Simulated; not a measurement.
# Ba3P3I3MgZnAg2, a composed functional: a self-consistent calculation at fixed positions

Program: an electronic-structure code (development build), plane waves with its own PAW datasets. The cell is a stack of two films. It was generated, and needn't be a real material.

## Input

Lengths are in Å, energies in eV and positions fractional. Keys for the starting density, mixing and convergence are left out.

```yaml
crystal:
  lattice:
    - [7.37828, 0.124245, 0.16669]
    - [-0.079444, -4.798971, -0.056417]
    - [0.255014, 0.134984, 11.20557]
  atoms:
    - { symbol: Ba, position: [0.045432, 0.496258, 0.415709] }
    - { symbol: Ba, position: [0.652128, 0.493446, 0.104385] }
    - { symbol: Ba, position: [0.494248, 0.488296, 0.571597] }
    - { symbol: P, position: [0.712656, 0.951477, 0.363511] }
    - { symbol: P, position: [0.258766, 0.988098, 0.608887] }
    - { symbol: I, position: [0.866598, 0.966761, 0.683648] }
    - { symbol: I, position: [0.979419, 0.007313, 0.09786] }
    - { symbol: I, position: [0.342052, 0.965447, 0.277893] }
    - { symbol: P, position: [0.223541, 0.546034, 0.121011] }
    - { symbol: Mg, position: [0.070952, 0.691205, 0.886689] }
    - { symbol: Zn, position: [0.55477, 0.706728, 0.869343] }
    - { symbol: Ag, position: [0.354191, 0.186692, 0.888089] }
    - { symbol: Ag, position: [0.805414, 0.232965, 0.894777] }
kpoints:
  mp_grid: { grid: [3, 4, 2], shift: [0.5, 0.5, 0.0] }
magnetization:
  spin_polarized: false
scf:
  occupations: { method: fermi_dirac }
  lower_state_search: "off"
hamiltonian:
  pseudopotentials: { kind: paw }
  xc: { exchange: r2scan, correlation: pbe }
basis:
  ecutwfc: 500
```

## Result

- Free energy: -63212.1035 eV per cell, -4862.4695 eV per atom (its zero depends on the PAW datasets)
- Energy extrapolated to zero smearing: -63211.9477 eV per cell
- Valence electrons: 156
- k-points at the start of the run: 12
- Spin: not polarised

Electrons near each atom are the smooth valence density's integral over a sphere (radii in Å: Ba 1.40, P 1.39, I 1.40, Mg 1.40, Zn 1.40, Ag 1.40). The spheres may overlap, only waves up to 11 Å⁻¹ are summed, and the values aren't ionic charges.

| Atom | Electrons |
|---|---|
| Ba 1 | 7.32 |
| Ba 2 | 7.42 |
| Ba 3 | 7.38 |
| P 4 | 4.16 |
| P 5 | 4.27 |
| I 6 | 15.11 |
| I 7 | 15.14 |
| I 8 | 15.07 |
| P 9 | 4.22 |
| Mg 10 | 8.69 |
| Zn 11 | 11.02 |
| Ag 12 | 17.89 |
| Ag 13 | 18.11 |

Long-wave Fourier components of the smooth valence density, as its integral over the cell times exp(-iG·r), in electrons:

| h k l | d, Å | Re | Im |
|---|---|---|---|
| 0 0 1 | 11.195 | 35.5 | 17.5 |
| 1 0 0 | 7.370 | 4.57 | 2.65 |
| 1 0 1 | 6.286 | -13.1 | 4.78 |
| 1 0 -1 | 6.033 | 20.2 | 6.59 |
| 0 0 2 | 5.597 | -0.96 | 22.8 |
| 0 1 0 | 4.796 | 27.1 | -6.53 |
| 1 0 2 | 4.557 | 11.8 | -11.9 |
| 0 1 -1 | 4.445 | -4.38 | -11.3 |
| 0 1 1 | 4.373 | 11.5 | -14.4 |
| 1 0 -2 | 4.364 | -1.75 | 20.2 |
| 1 -1 0 | 4.081 | 8.89 | -3.55 |
| 1 1 0 | 3.961 | 16.1 | -1.12 |
| 1 -1 1 | 3.890 | -4.78 | 5.36 |
| 1 -1 -1 | 3.781 | 10.5 | -15.9 |

This state isn't known to be the ground state.
